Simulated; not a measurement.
# ReNa3F6, r2SCAN: a self-consistent calculation at fixed positions

Program: an electronic-structure code (development build), plane waves with its own PAW datasets. The cell is a known structure type with other elements put in, at an estimated volume. It was generated, and needn't be a real material.

## Input

Lengths are in Å, energies in eV and positions fractional. Keys for the starting density, mixing and convergence are left out.

```yaml
crystal:
  lattice:
    - [0.0, 4.0264619, 4.0264619]
    - [4.0264619, 0.0, 4.0264619]
    - [4.0264619, 4.0264619, 0.0]
  atoms:
    - { symbol: Re, position: [0.0, 0.0, 0.0] }
    - { symbol: Na, position: [0.25, 0.25, 0.25] }
    - { symbol: Na, position: [0.75, 0.75, 0.75] }
    - { symbol: Na, position: [0.5, 0.5, 0.5] }
    - { symbol: F, position: [0.7971, 0.2029, 0.2029] }
    - { symbol: F, position: [0.2029, 0.7971, 0.2029] }
    - { symbol: F, position: [0.2029, 0.7971, 0.7971] }
    - { symbol: F, position: [0.7971, 0.2029, 0.7971] }
    - { symbol: F, position: [0.2029, 0.2029, 0.7971] }
    - { symbol: F, position: [0.7971, 0.7971, 0.2029] }
kpoints:
  mp_grid: { grid: [4, 4, 4], shift: [0.0, 0.0, 0.0] }
magnetization:
  spin_polarized: false
scf:
  occupations: { method: fermi_dirac }
  lower_state_search: "off"
hamiltonian:
  pseudopotentials: { kind: paw }
  xc: r2scan
basis:
  ecutwfc: 500
```

## Result

- Free energy: -20194.5750 eV per cell, -2019.4575 eV per atom (its zero depends on the PAW datasets)
- Energy extrapolated to zero smearing: -20194.4578 eV per cell
- Valence electrons: 84
- k-points at the start of the run: 8
- Spin: not polarised

Electrons near each atom are the smooth valence density's integral over a sphere (radii in Å: Re 1.40, Na 1.40, F 0.96). The spheres may overlap, only waves up to 11 Å⁻¹ are summed, and the values aren't ionic charges.

| Atom | Electrons |
|---|---|
| Re 1 | 20.16 |
| Na 2 | 8.24 |
| Na 3 | 8.24 |
| Na 4 | 8.31 |
| F 5 | 7.08 |
| F 6 | 7.08 |
| F 7 | 7.08 |
| F 8 | 7.08 |
| F 9 | 7.08 |
| F 10 | 7.08 |

Long-wave Fourier components of the smooth valence density, as its integral over the cell times exp(-iG·r), in electrons:

| h k l | d, Å | Re | Im |
|---|---|---|---|
| 0 0 1 | 4.649 | 14.6 | 0.00 |
| 0 1 0 | 4.649 | 14.6 | 0.00 |
| 1 0 0 | 4.649 | 14.6 | 0.00 |
| 1 1 1 | 4.649 | 14.6 | 0.00 |
| 0 1 1 | 4.027 | 17.3 | 0.00 |
| 1 0 1 | 4.027 | 17.3 | 0.00 |
| 1 1 0 | 4.027 | 17.3 | 0.00 |
| 0 1 -1 | 2.847 | 20.2 | 0.00 |
| 1 0 -1 | 2.847 | 20.2 | 0.00 |
| 1 1 2 | 2.847 | 20.2 | 0.00 |
| 1 -1 0 | 2.847 | 20.2 | 0.00 |
| 1 2 1 | 2.847 | 20.2 | 0.00 |
| 2 1 1 | 2.847 | 20.2 | 0.00 |
| 0 1 2 | 2.428 | -1.37 | 0.00 |

This state isn't known to be the ground state.
